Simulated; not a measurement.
# K2TaSe2O6Pd, r2SCAN: a self-consistent calculation at fixed positions

Program: an electronic-structure code (development build), plane waves with its own PAW datasets. The cell is a crystal's, with a point defect. It was generated, and needn't be a real material.

## Input

Lengths are in Å, energies in eV and positions fractional. Keys for the starting density, mixing and convergence are left out.

```yaml
crystal:
  lattice:
    - [3.017784, 5.151278, 0.010416]
    - [-3.002708, 5.142574, -0.005972]
    - [0.013135, -3.42844, 6.532732]
  atoms:
    - { symbol: K, position: [0.262356, 0.162256, 0.613447] }
    - { symbol: K, position: [0.806388, 0.78701, 0.414227] }
    - { symbol: Ta, position: [0.996619, 0.984766, 0.001389] }
    - { symbol: Se, position: [0.583866, 0.673256, 0.876338] }
    - { symbol: Se, position: [0.383546, 0.365198, 0.10217] }
    - { symbol: O, position: [0.727845, 0.306276, 0.79044] }
    - { symbol: O, position: [0.759191, 0.745047, 0.748722] }
    - { symbol: O, position: [0.254528, 0.733325, 0.754666] }
    - { symbol: O, position: [0.241198, 0.753132, 0.268646] }
    - { symbol: O, position: [0.727968, 0.27247, 0.243205] }
    - { symbol: O, position: [0.235456, 0.296317, 0.239483] }
    - { symbol: Pd, position: [0.413582, 0.559794, 0.493739] }
kpoints:
  mp_grid: { grid: [4, 4, 3], shift: [0.5, 0.5, 0.5] }
magnetization:
  spin_polarized: false
scf:
  occupations: { method: fermi_dirac }
  lower_state_search: "off"
hamiltonian:
  pseudopotentials: { kind: paw }
  xc: r2scan
total_charge: -1
basis:
  ecutwfc: 500
```

## Result

- Free energy: -34365.0911 eV per cell, -2863.7576 eV per atom (its zero depends on the PAW datasets)
- Energy extrapolated to zero smearing: -34364.9595 eV per cell
- Valence electrons: 118
- k-points at the start of the run: 24
- Spin: not polarised

Electrons near each atom are the smooth valence density's integral over a sphere (radii in Å: K 1.40, Ta 1.40, Se 1.40, O 0.95, Pd 1.40). The spheres may overlap, only waves up to 11 Å⁻¹ are summed, and the values aren't ionic charges.

| Atom | Electrons |
|---|---|
| K 1 | 7.88 |
| K 2 | 7.86 |
| Ta 3 | 10.74 |
| Se 4 | 16.07 |
| Se 5 | 15.73 |
| O 6 | 5.64 |
| O 7 | 5.63 |
| O 8 | 5.79 |
| O 9 | 5.65 |
| O 10 | 5.66 |
| O 11 | 5.66 |
| Pd 12 | 17.63 |

Long-wave Fourier components of the smooth valence density, as its integral over the cell times exp(-iG·r), in electrons:

| h k l | d, Å | Re | Im |
|---|---|---|---|
| 0 0 1 | 6.534 | 5.58 | 1.65 |
| 1 0 0 | 5.036 | -23.8 | -10.5 |
| 0 1 0 | 5.012 | -19.2 | 9.85 |
| 1 1 -1 | 4.977 | -18.9 | 1.31 |
| 0 1 -1 | 4.595 | 24.8 | -10.4 |
| 1 0 -1 | 4.586 | 17.2 | 10.6 |
| 1 1 0 | 4.558 | 22.1 | 4.88 |
| 1 0 1 | 3.577 | -9.20 | 2.60 |
| 0 1 1 | 3.556 | -10.2 | -4.81 |
| 1 1 -2 | 3.548 | -9.50 | 1.35 |
| 0 0 2 | 3.267 | -0.96 | 3.25 |
| 0 1 -2 | 3.135 | 24.9 | 4.95 |
| 1 0 -2 | 3.123 | 17.2 | -5.35 |
| 1 1 1 | 3.120 | 20.7 | -3.09 |

This state isn't known to be the ground state.
